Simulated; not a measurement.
# Se4Nb2Na2, a composed functional: a self-consistent calculation at fixed positions

Program: an electronic-structure code (development build), plane waves with its own PAW datasets. The cell is strained, with displaced atoms. It was generated, and needn't be a real material.

## Input

Lengths are in Å, energies in eV and positions fractional. Keys for the starting density, mixing and convergence are left out.

```yaml
crystal:
  lattice:
    - [1.734004, 3.008011, 0.004156]
    - [-1.732282, 3.007017, 0.001271]
    - [0.012752, 0.013849, 15.340105]
  atoms:
    - { symbol: Se, position: [0.371668, 0.313814, 0.148777] }
    - { symbol: Se, position: [0.527617, 0.764908, 0.629226] }
    - { symbol: Se, position: [0.329972, 0.424261, 0.351497] }
    - { symbol: Se, position: [0.548532, 0.716642, 0.850854] }
    - { symbol: Nb, position: [0.977321, 0.99888, 0.256923] }
    - { symbol: Nb, position: [0.963806, 0.927985, 0.731474] }
    - { symbol: Na, position: [0.052994, 0.962395, 0.029232] }
    - { symbol: Na, position: [0.094613, 0.932856, 0.497245] }
kpoints:
  mp_grid: { grid: [6, 6, 2], shift: [0.0, 0.0, 0.5] }
magnetization:
  spin_polarized: false
scf:
  occupations: { method: fermi_dirac }
  lower_state_search: "off"
hamiltonian:
  pseudopotentials: { kind: paw }
  xc: { exchange: r2scan, correlation: pbe }
basis:
  ecutwfc: 500
```

## Result

- Free energy: -34020.3357 eV per cell, -4252.5420 eV per atom (its zero depends on the PAW datasets)
- Energy extrapolated to zero smearing: -34020.3183 eV per cell
- Valence electrons: 108
- k-points at the start of the run: 36
- Spin: not polarised

Electrons near each atom are the smooth valence density's integral over a sphere (radii in Å: Se 1.40, Nb 1.40, Na 1.40). The spheres may overlap, only waves up to 11 Å⁻¹ are summed, and the values aren't ionic charges.

| Atom | Electrons |
|---|---|
| Se 1 | 15.40 |
| Se 2 | 15.52 |
| Se 3 | 15.58 |
| Se 4 | 15.14 |
| Nb 5 | 11.65 |
| Nb 6 | 11.42 |
| Na 7 | 8.35 |
| Na 8 | 8.45 |

Long-wave Fourier components of the smooth valence density, as its integral over the cell times exp(-iG·r), in electrons:

| h k l | d, Å | Re | Im |
|---|---|---|---|
| 0 0 1 | 15.340 | -3.70 | -3.01 |
| 0 0 2 | 7.670 | -20.7 | -5.02 |
| 0 0 3 | 5.113 | 0.94 | 0.34 |
| 0 0 4 | 3.835 | -15.2 | -7.80 |
| 0 0 5 | 3.068 | -1.43 | -4.59 |
| 1 1 0 | 3.007 | 17.3 | 3.03 |
| 1 0 0 | 3.004 | -9.01 | -15.8 |
| 0 1 0 | 3.002 | 10.2 | 13.8 |
| 1 1 1 | 2.952 | 27.4 | -2.25 |
| 1 1 -1 | 2.950 | -31.9 | 2.80 |
| 1 0 1 | 2.949 | -19.3 | -4.26 |
| 0 1 -1 | 2.947 | 31.3 | -13.7 |
| 1 0 -1 | 2.947 | 18.3 | 10.3 |
| 0 1 1 | 2.946 | -30.3 | 2.34 |

This state isn't known to be the ground state.
